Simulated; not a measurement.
# TbBi2ClO4, PBE: a self-consistent calculation at fixed positions

Program: an electronic-structure code (development build), plane waves with its own PAW datasets. The cell is disordered. It was generated, and needn't be a real material.

## Input

Lengths are in Å, energies in eV and positions fractional. Keys for the starting density, mixing and convergence are left out.

```yaml
crystal:
  lattice:
    - [5.555069, 0.511357, 0.343752]
    - [-0.378678, 5.245305, 0.759305]
    - [0.229866, 0.408648, 4.95052]
  atoms:
    - { symbol: Tb, position: [0.252028, 0.546384, 0.072471] }
    - { symbol: Bi, position: [0.97877, 0.122283, 0.836227] }
    - { symbol: Bi, position: [0.881979, 0.681082, 0.589878] }
    - { symbol: Cl, position: [0.705214, 0.327257, 0.339465] }
    - { symbol: O, position: [0.508442, 0.729941, 0.405126] }
    - { symbol: O, position: [0.427387, 0.262027, 0.68916] }
    - { symbol: O, position: [0.335574, 0.949392, 0.601309] }
    - { symbol: O, position: [0.569326, 0.954315, 0.89351] }
kpoints:
  mp_grid: { grid: [3, 4, 4], shift: [0.0, 0.0, 0.5] }
magnetization:
  spin_polarized: false
scf:
  occupations: { method: fermi_dirac }
  lower_state_search: "off"
hamiltonian:
  pseudopotentials: { kind: paw }
  xc: pbe
basis:
  ecutwfc: 420
```

## Result

- Free energy: -38070.5504 eV per cell, -4758.8188 eV per atom (its zero depends on the PAW datasets)
- Energy extrapolated to zero smearing: -38070.0797 eV per cell
- Valence electrons: 80
- k-points at the start of the run: 24
- Spin: not polarised

Electrons near each atom are the smooth valence density's integral over a sphere (radii in Å: Tb 1.40, Bi 1.40, Cl 1.28, O 0.95). The spheres may overlap, only waves up to 11 Å⁻¹ are summed, and the values aren't ionic charges.

| Atom | Electrons |
|---|---|
| Tb 1 | 16.73 |
| Bi 2 | 12.78 |
| Bi 3 | 12.78 |
| Cl 4 | 6.22 |
| O 5 | 5.38 |
| O 6 | 5.37 |
| O 7 | 5.35 |
| O 8 | 5.35 |

Long-wave Fourier components of the smooth valence density, as its integral over the cell times exp(-iG·r), in electrons:

| h k l | d, Å | Re | Im |
|---|---|---|---|
| 1 0 0 | 5.552 | 0.71 | -5.15 |
| 0 1 0 | 5.183 | -4.62 | 5.34 |
| 0 0 1 | 4.821 | 0.56 | 12.9 |
| 0 1 1 | 3.991 | 2.19 | 9.45 |
| 1 0 1 | 3.859 | 0.25 | -6.01 |
| 1 1 0 | 3.795 | -0.13 | 5.53 |
| 1 -1 0 | 3.783 | -2.16 | 8.92 |
| 1 0 -1 | 3.455 | 6.75 | -19.6 |
| 1 1 1 | 3.397 | 12.1 | 3.57 |
| 0 1 -1 | 3.199 | -7.64 | -21.7 |
| 1 -1 -1 | 3.105 | -9.98 | 16.9 |
| 1 -1 1 | 2.862 | 4.70 | 28.6 |
| 2 0 0 | 2.776 | 1.47 | 11.0 |
| 1 1 -1 | 2.689 | 5.14 | 17.6 |

This state isn't known to be the ground state.
